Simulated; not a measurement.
# BaMnO3, r2SCANh: a self-consistent calculation at fixed positions

Program: an electronic-structure code (development build), plane waves with its own PAW datasets. The cell is a known structure type with other elements put in, at an estimated volume. It was generated, and needn't be a real material.

## Input

Lengths are in Å, energies in eV and positions fractional. Keys for the starting density, mixing and convergence are left out.

```yaml
crystal:
  lattice:
    - [3.99949069, 0.0, 0.0]
    - [0.0, 3.99949069, 0.0]
    - [0.0, 0.0, 3.99949069]
  atoms:
    - { symbol: Ba, position: [0.0, 0.0, 0.0] }
    - { symbol: Mn, position: [0.5, 0.5, 0.5], spin: 4.5 }
    - { symbol: O, position: [0.0, 0.5, 0.5] }
    - { symbol: O, position: [0.5, 0.0, 0.5] }
    - { symbol: O, position: [0.5, 0.5, 0.0] }
kpoints:
  mp_grid: { grid: [3, 3, 3], shift: [0, 0, 0] }
magnetization:
  spin_polarized: true
scf:
  occupations: { method: fermi_dirac }
hamiltonian:
  pseudopotentials: { kind: paw }
  xc: r2scanh
basis:
  ecutwfc: 500
```

## Result

The hybrid ran on the mesh above. Its free energy and density were then corrected to a 5×5×5 mesh, by adding the change that an r2SCAN run showed between the two meshes.

- Free energy: -11577.1140 eV per cell, -2315.4228 eV per atom (its zero depends on the PAW datasets)
- Valence electrons: 43
- k-points at the start of the run: 4
- Spin: collinear
- Total spin moment of the cell: about 3.3 μB

Electrons near each atom are the smooth valence density's integral over a sphere (radii in Å: Ba 1.40, Mn 1.40, O 0.95). The spheres may overlap, only waves up to 11 Å⁻¹ are summed, and the values aren't ionic charges. The spin moments are the program's own, from other spheres that don't overlap.

| Atom | Electrons | Spin moment, μB |
|---|---|---|
| Ba 1 | 7.41 | 0.00 |
| Mn 2 | 14.84 | 2.94 |
| O 3 | 5.68 | 0.10 |
| O 4 | 5.68 | 0.10 |
| O 5 | 5.68 | 0.10 |

Long-wave Fourier components of the smooth valence density, as its integral over the cell times exp(-iG·r), in electrons:

| h k l | d, Å | Re | Im |
|---|---|---|---|
| 0 0 1 | 3.999 | -11.6 | 0.00 |
| 0 1 0 | 3.999 | -11.6 | 0.00 |
| 1 0 0 | 3.999 | -11.6 | 0.00 |
| 0 1 1 | 2.828 | 8.45 | 0.00 |
| 0 1 -1 | 2.828 | 8.45 | 0.00 |
| 1 0 1 | 2.828 | 8.45 | 0.00 |
| 1 0 -1 | 2.828 | 8.45 | 0.00 |
| 1 1 0 | 2.828 | 8.45 | 0.00 |
| 1 -1 0 | 2.828 | 8.45 | 0.00 |
| 1 1 1 | 2.309 | 4.17 | 0.00 |
| 1 1 -1 | 2.309 | 4.17 | 0.00 |
| 1 -1 1 | 2.309 | 4.17 | 0.00 |
| 1 -1 -1 | 2.309 | 4.17 | 0.00 |
| 0 0 2 | 2.000 | 17.4 | 0.00 |

This state isn't known to be the ground state.
